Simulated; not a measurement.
# Sc2Pd2Si2, a composed functional: a self-consistent calculation at fixed positions

Program: an electronic-structure code (development build), plane waves with its own PAW datasets. The cell is a known structure type with other elements put in, at an estimated volume. It was generated, and needn't be a real material.

## Input

Lengths are in Å, energies in eV and positions fractional. Keys for the starting density, mixing and convergence are left out.

```yaml
crystal:
  lattice:
    - [4.067054, 0.0, 0.0]
    - [-2.033527, 3.522173, 0.0]
    - [0.0, 0.0, 6.568891]
  atoms:
    - { symbol: Sc, position: [0.0, 0.0, 0.5], spin: 0.0 }
    - { symbol: Pd, position: [0.6667, 0.3333, 0.2158], spin: 1.0 }
    - { symbol: Pd, position: [0.6666, 0.3333, 0.7842], spin: 1.0 }
    - { symbol: Sc, position: [0.0, 0.0, 0.0], spin: 0.0 }
    - { symbol: Si, position: [0.3333, 0.6667, 0.297], spin: 0.0 }
    - { symbol: Si, position: [0.3334, 0.6667, 0.703], spin: 0.0 }
kpoints:
  mp_grid: { grid: [3, 3, 2], shift: [0, 0, 0] }
magnetization:
  spin_polarized: true
scf:
  occupations: { method: fermi_dirac }
hamiltonian:
  pseudopotentials: { kind: paw }
  xc:
    exchange: pbe
    correlation: pbe
    exx: [{ coeff: 0.373, omega: 0.802 }, { coeff: 0.052 }]
basis:
  ecutwfc: 420
```

## Result

The hybrid ran on the mesh above. Its free energy and density were then corrected to a 5×5×3 mesh, by adding the change that a PBE run showed between the two meshes.

- Free energy: -19503.9544 eV per cell, -3250.6591 eV per atom (its zero depends on the PAW datasets)
- Valence electrons: 66
- k-points at the start of the run: 8
- Spin: collinear
- Total spin moment of the cell: about -0.2 μB

Electrons near each atom are the smooth valence density's integral over a sphere (radii in Å: Sc 1.40, Pd 1.40, Si 1.40). The spheres may overlap, only waves up to 11 Å⁻¹ are summed, and the values aren't ionic charges. The spin moments are the program's own, from other spheres that don't overlap.

| Atom | Electrons | Spin moment, μB |
|---|---|---|
| Sc 1 | 9.72 | -0.02 |
| Pd 2 | 17.76 | 0.00 |
| Pd 3 | 17.76 | 0.00 |
| Sc 4 | 9.61 | -0.03 |
| Si 5 | 3.76 | 0.00 |
| Si 6 | 3.76 | 0.00 |

Long-wave Fourier components of the smooth valence density, as the integral over the cell of the density times exp(-iG·r), in electrons:

| h k l | d, Å | Re | Im |
|---|---|---|---|
| 0 0 1 | 6.569 | 5.12 | 0.00 |
| 0 1 0 | 3.522 | -0.41 | -19.9 |
| 1 0 0 | 3.522 | -0.42 | 19.9 |
| 1 -1 0 | 3.522 | -0.42 | -19.9 |
| 0 0 2 | 3.284 | -11.5 | 0.00 |
| 0 1 1 | 3.104 | -2.21 | -5.06 |
| 0 1 -1 | 3.104 | -2.21 | -5.06 |
| 1 0 1 | 3.104 | -2.21 | 5.05 |
| 1 0 -1 | 3.104 | -2.22 | 5.06 |
| 1 -1 1 | 3.104 | -2.21 | -5.05 |
| 1 -1 -1 | 3.104 | -2.22 | -5.06 |
| 0 1 2 | 2.402 | 19.0 | 14.2 |
| 0 1 -2 | 2.402 | 19.0 | 14.2 |
| 1 0 2 | 2.402 | 19.0 | -14.2 |

This state isn't known to be the ground state. The atoms' spin moments are those before the correction to the finer mesh.
